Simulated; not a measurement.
# O6Sr6B2Cl2, PBE: a self-consistent calculation at fixed positions

Program: an electronic-structure code (development build), plane waves with its own PAW datasets. The cell is a known structure type with other elements put in, then strained and with its atoms displaced. It was generated, and needn't be a real material.

## Input

Lengths are in Å, energies in eV and positions fractional. Keys for the starting density, mixing and convergence are left out.

```yaml
crystal:
  lattice:
    - [5.408257, 0.008891, -0.044098]
    - [-2.696429, 4.606945, 0.043836]
    - [-0.106543, 0.060781, 13.238618]
  atoms:
    - { symbol: O, position: [0.532736, 0.03659, 0.248201] }
    - { symbol: O, position: [0.483775, 0.552356, 0.752149] }
    - { symbol: O, position: [0.960446, 0.493592, 0.250163] }
    - { symbol: O, position: [0.475229, 0.981714, 0.757426] }
    - { symbol: O, position: [0.513056, 0.474156, 0.258471] }
    - { symbol: O, position: [0.043247, 0.496519, 0.741707] }
    - { symbol: Sr, position: [0.018258, 0.033524, 0.256036] }
    - { symbol: Sr, position: [0.986005, 0.000584, 0.753671] }
    - { symbol: Sr, position: [0.311472, 0.639348, 0.097556] }
    - { symbol: Sr, position: [0.645488, 0.29938, 0.602771] }
    - { symbol: Sr, position: [0.317846, 0.669293, 0.40799] }
    - { symbol: Sr, position: [0.645871, 0.31116, 0.908972] }
    - { symbol: B, position: [0.332479, 0.677772, 0.748153] }
    - { symbol: B, position: [0.663854, 0.315622, 0.254055] }
    - { symbol: Cl, position: [0.985874, 0.005126, 0.99773] }
    - { symbol: Cl, position: [0.982442, 0.002807, 0.496506] }
kpoints:
  mp_grid: { grid: [4, 4, 2], shift: [0.0, 0.5, 0.5] }
magnetization:
  spin_polarized: false
scf:
  occupations: { method: fermi_dirac }
  lower_state_search: "off"
hamiltonian:
  pseudopotentials: { kind: paw }
  xc: pbe
basis:
  ecutwfc: 420
```

## Result

- Free energy: -27160.3140 eV per cell, -1697.5196 eV per atom (its zero depends on the PAW datasets)
- Energy extrapolated to zero smearing: -27160.1629 eV per cell
- Valence electrons: 116
- k-points at the start of the run: 16
- Spin: not polarised

Electrons near each atom are the smooth valence density's integral over a sphere (radii in Å: O 0.95, Sr 1.40, B 1.15, Cl 1.28). The spheres may overlap, only waves up to 11 Å⁻¹ are summed, and the values aren't ionic charges.

| Atom | Electrons |
|---|---|
| O 1 | 5.92 |
| O 2 | 5.93 |
| O 3 | 5.83 |
| O 4 | 5.84 |
| O 5 | 5.79 |
| O 6 | 5.85 |
| Sr 7 | 8.04 |
| Sr 8 | 8.04 |
| Sr 9 | 8.00 |
| Sr 10 | 8.02 |
| Sr 11 | 8.00 |
| Sr 12 | 8.01 |
| B 13 | 5.69 |
| B 14 | 5.45 |
| Cl 15 | 6.19 |
| Cl 16 | 6.19 |

Long-wave Fourier components of the smooth valence density, as its integral over the cell times exp(-iG·r), in electrons:

| h k l | d, Å | Re | Im |
|---|---|---|---|
| 0 0 1 | 13.237 | -0.24 | 0.14 |
| 0 0 2 | 6.618 | -31.6 | 1.46 |
| 1 0 0 | 4.672 | -2.86 | -0.85 |
| 1 -1 0 | 4.658 | -4.15 | 3.68 |
| 0 1 0 | 4.611 | -0.85 | -3.42 |
| 1 -1 -1 | 4.420 | -2.70 | 0.24 |
| 1 0 -1 | 4.418 | 4.76 | 1.88 |
| 0 0 3 | 4.412 | 1.81 | -0.26 |
| 1 0 1 | 4.393 | -5.35 | -1.53 |
| 1 -1 1 | 4.368 | 3.86 | -0.52 |
| 0 1 1 | 4.367 | 3.18 | 1.26 |
| 0 1 -1 | 4.342 | -4.13 | -2.67 |
| 1 -1 -2 | 3.843 | 4.49 | -2.52 |
| 1 0 -2 | 3.834 | 5.40 | 0.70 |

This state isn't known to be the ground state.
